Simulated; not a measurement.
# CoSe4SnHg2, r2SCAN: a self-consistent calculation at fixed positions

Program: an electronic-structure code (development build), plane waves with its own PAW datasets. The cell is a known structure type with other elements put in, at an estimated volume. It was generated, and needn't be a real material.

## Input

Lengths are in Å, energies in eV and positions fractional. Keys for the starting density, mixing and convergence are left out.

```yaml
crystal:
  lattice:
    - [0.0, 6.005307, 0.0]
    - [6.005307, 0.0, 0.0]
    - [3.002654, 3.002654, -5.994393]
  atoms:
    - { symbol: Co, position: [0.0, 0.0, 0.0] }
    - { symbol: Se, position: [0.3702, 0.3702, 0.7384] }
    - { symbol: Se, position: [0.6298, 0.1086, 0.2616] }
    - { symbol: Se, position: [0.8914, 0.8914, 0.7384] }
    - { symbol: Se, position: [0.1086, 0.6298, 0.2616] }
    - { symbol: Sn, position: [0.5, 0.5, 0.0] }
    - { symbol: Hg, position: [0.75, 0.25, 0.5] }
    - { symbol: Hg, position: [0.25, 0.75, 0.5] }
kpoints:
  mp_grid: { grid: [4, 4, 3], shift: [0.5, 0.5, 0.0] }
magnetization:
  spin_polarized: false
scf:
  occupations: { method: fermi_dirac, width: 0.0166 }
  lower_state_search: "off"
hamiltonian:
  pseudopotentials: { kind: paw }
  xc: r2scan
basis:
  ecutwfc: 500
```

## Result

- Free energy: -60737.6134 eV per cell, -7592.2017 eV per atom (its zero depends on the PAW datasets)
- Energy extrapolated to zero smearing: -60737.6071 eV per cell
- Valence electrons: 135
- k-points at the start of the run: 16
- Spin: not polarised

Electrons near each atom are the smooth valence density's integral over a sphere (radii in Å: Co 1.39, Se 1.40, Sn 1.40, Hg 1.40). The spheres may overlap, only waves up to 11 Å⁻¹ are summed, and the values aren't ionic charges.

| Atom | Electrons |
|---|---|
| Co 1 | 16.25 |
| Se 2 | 15.13 |
| Se 3 | 15.13 |
| Se 4 | 15.13 |
| Se 5 | 15.13 |
| Sn 6 | 12.15 |
| Hg 7 | 18.76 |
| Hg 8 | 18.76 |

Long-wave Fourier components of the smooth valence density, as its integral over the cell times exp(-iG·r), in electrons:

| h k l | d, Å | Re | Im |
|---|---|---|---|
| 0 0 1 | 5.994 | -11.8 | 0.00 |
| 0 1 0 | 5.369 | 6.49 | 0.00 |
| 1 0 0 | 5.369 | 6.49 | 0.00 |
| 0 1 1 | 5.369 | 6.49 | 0.00 |
| 1 0 1 | 5.369 | 6.49 | 0.00 |
| 1 -1 0 | 4.246 | -6.13 | 0.00 |
| 1 1 1 | 4.246 | -6.14 | 0.00 |
| 1 -1 1 | 3.465 | 50.2 | 47.1 |
| 1 -1 -1 | 3.465 | 50.2 | -47.1 |
| 1 1 0 | 3.465 | 50.2 | 47.1 |
| 1 1 2 | 3.465 | 50.2 | -47.1 |
| 0 1 -1 | 3.327 | 2.06 | 0.00 |
| 1 0 -1 | 3.327 | 2.06 | 0.00 |
| 0 1 2 | 3.327 | 2.06 | 0.00 |

This state isn't known to be the ground state.
